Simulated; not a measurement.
# Yb4Ge4Ir4, BLYP: a self-consistent calculation at fixed positions

Program: an electronic-structure code (development build), plane waves with its own PAW datasets. The cell is disordered. It was generated, and needn't be a real material.

## Input

Lengths are in Å, energies in eV and positions fractional. Keys for the starting density, mixing and convergence are left out.

```yaml
crystal:
  lattice:
    - [6.582144, 1.181384, 0.547574]
    - [-0.287318, 6.069171, 0.168147]
    - [-0.449706, 0.42703, 5.593808]
  atoms:
    - { symbol: Yb, position: [0.804942, 0.518041, 0.923583] }
    - { symbol: Yb, position: [0.404586, 0.820631, 0.970307] }
    - { symbol: Yb, position: [0.688051, 0.700963, 0.407356] }
    - { symbol: Yb, position: [0.66958, 0.126527, 0.71501] }
    - { symbol: Ge, position: [0.380337, 0.395915, 0.914641] }
    - { symbol: Ge, position: [0.12207, 0.405476, 0.627632] }
    - { symbol: Ge, position: [0.300676, 0.682928, 0.469748] }
    - { symbol: Ge, position: [0.125118, 0.181385, 0.981856] }
    - { symbol: Ir, position: [0.03759, 0.846513, 0.717267] }
    - { symbol: Ir, position: [0.509171, 0.141615, 0.255828] }
    - { symbol: Ir, position: [0.044532, 0.746334, 0.170638] }
    - { symbol: Ir, position: [0.923538, 0.115484, 0.327523] }
kpoints:
  mp_grid: { grid: [3, 3, 3], shift: [0.0, 0.0, 0.0] }
magnetization:
  spin_polarized: false
scf:
  occupations: { method: gaussian, width: 0.0314 }
  lower_state_search: "off"
hamiltonian:
  pseudopotentials: { kind: paw }
  xc: blyp
basis:
  ecutwfc: 420
```

## Result

- Free energy: -120332.6172 eV per cell, -10027.7181 eV per atom (its zero depends on the PAW datasets)
- Energy extrapolated to zero smearing: -120332.6154 eV per cell
- Valence electrons: 220
- k-points at the start of the run: 14
- Spin: not polarised

Electrons near each atom are the smooth valence density's integral over a sphere (radii in Å: Yb 1.40, Ge 1.40, Ir 1.40). The spheres may overlap, only waves up to 11 Å⁻¹ are summed, and the values aren't ionic charges.

| Atom | Electrons |
|---|---|
| Yb 1 | 22.42 |
| Yb 2 | 22.48 |
| Yb 3 | 22.35 |
| Yb 4 | 22.37 |
| Ge 5 | 13.48 |
| Ge 6 | 13.33 |
| Ge 7 | 13.49 |
| Ge 8 | 13.55 |
| Ir 9 | 16.20 |
| Ir 10 | 15.99 |
| Ir 11 | 16.25 |
| Ir 12 | 16.03 |

Long-wave Fourier components of the smooth valence density, as its integral over the cell times exp(-iG·r), in electrons:

| h k l | d, Å | Re | Im |
|---|---|---|---|
| 1 0 0 | 6.651 | 2.99 | 8.91 |
| 0 1 0 | 5.992 | 4.65 | 17.9 |
| 0 0 1 | 5.596 | 16.0 | 11.0 |
| 1 1 0 | 4.773 | 1.31 | 2.28 |
| 0 1 1 | 4.324 | 8.58 | -17.1 |
| 1 0 1 | 4.286 | -3.29 | -13.4 |
| 1 0 -1 | 4.278 | -5.87 | -18.2 |
| 1 -1 0 | 4.188 | -12.7 | -0.20 |
| 0 1 -1 | 3.889 | -18.8 | 2.86 |
| 1 1 1 | 3.796 | -13.4 | -21.6 |
| 1 1 -1 | 3.487 | 4.10 | -27.3 |
| 1 -1 -1 | 3.476 | -3.61 | -12.5 |
| 2 0 0 | 3.326 | 0.37 | -6.77 |
| 1 -1 1 | 3.242 | -8.37 | -38.6 |

This state isn't known to be the ground state.
